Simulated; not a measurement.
# Ga2In2Li2, PBE: a self-consistent calculation at fixed positions

Program: an electronic-structure code (development build), plane waves with its own PAW datasets. The cell is a known structure type with other elements put in, at an estimated volume. It was generated, and needn't be a real material.

## Input

Lengths are in Å, energies in eV and positions fractional. Keys for the starting density, mixing and convergence are left out.

```yaml
crystal:
  lattice:
    - [4.35913, 0.0, 0.0]
    - [-2.179565, 3.775121, 0.0]
    - [0.0, 0.0, 7.082151]
  atoms:
    - { symbol: Ga, position: [0.3333, 0.6667, 0.059] }
    - { symbol: Ga, position: [0.6666, 0.3333, 0.559] }
    - { symbol: In, position: [0.3333, 0.6667, 0.444] }
    - { symbol: In, position: [0.6666, 0.3333, 0.944] }
    - { symbol: Li, position: [0.0, 0.0, 0.247] }
    - { symbol: Li, position: [0.0, 0.0, 0.747] }
kpoints:
  mp_grid: { grid: [5, 5, 3], shift: [0.0, 0.0, 0.0] }
magnetization:
  spin_polarized: false
scf:
  occupations: { method: methfessel_paxton, width: 0.2407 }
  lower_state_search: "off"
hamiltonian:
  pseudopotentials: { kind: paw }
  xc: pbe
basis:
  ecutwfc: 420
```

## Result

- Free energy: -19171.8448 eV per cell, -3195.3075 eV per atom (its zero depends on the PAW datasets)
- Energy extrapolated to zero smearing: -19171.8411 eV per cell
- Valence electrons: 58
- k-points at the start of the run: 24
- Spin: not polarised

Electrons near each atom are the smooth valence density's integral over a sphere (radii in Å: Ga 1.40, In 1.40, Li 1.40). The spheres may overlap, only waves up to 11 Å⁻¹ are summed, and the values aren't ionic charges.

| Atom | Electrons |
|---|---|
| Ga 1 | 12.13 |
| Ga 2 | 12.13 |
| In 3 | 11.61 |
| In 4 | 11.61 |
| Li 5 | 2.61 |
| Li 6 | 2.61 |

Long-wave Fourier components of the smooth valence density, as its integral over the cell times exp(-iG·r), in electrons:

| h k l | d, Å | Re | Im |
|---|---|---|---|
| 0 1 0 | 3.775 | -15.0 | 0.00 |
| 1 0 0 | 3.775 | -15.0 | -0.01 |
| 1 -1 0 | 3.775 | -15.0 | -0.01 |
| 0 0 2 | 3.541 | 23.7 | -2.35 |
| 0 1 1 | 3.331 | 10.9 | 2.10 |
| 0 1 -1 | 3.331 | -10.9 | 2.10 |
| 1 0 1 | 3.331 | -10.9 | -2.11 |
| 1 0 -1 | 3.331 | 10.9 | -2.10 |
| 1 -1 1 | 3.331 | 10.9 | 2.11 |
| 1 -1 -1 | 3.331 | -10.9 | 2.10 |
| 0 1 2 | 2.583 | -14.4 | 1.25 |
| 0 1 -2 | 2.583 | -14.4 | -1.25 |
| 1 0 2 | 2.583 | -14.4 | 1.25 |
| 1 0 -2 | 2.583 | -14.4 | -1.26 |

This state isn't known to be the ground state.
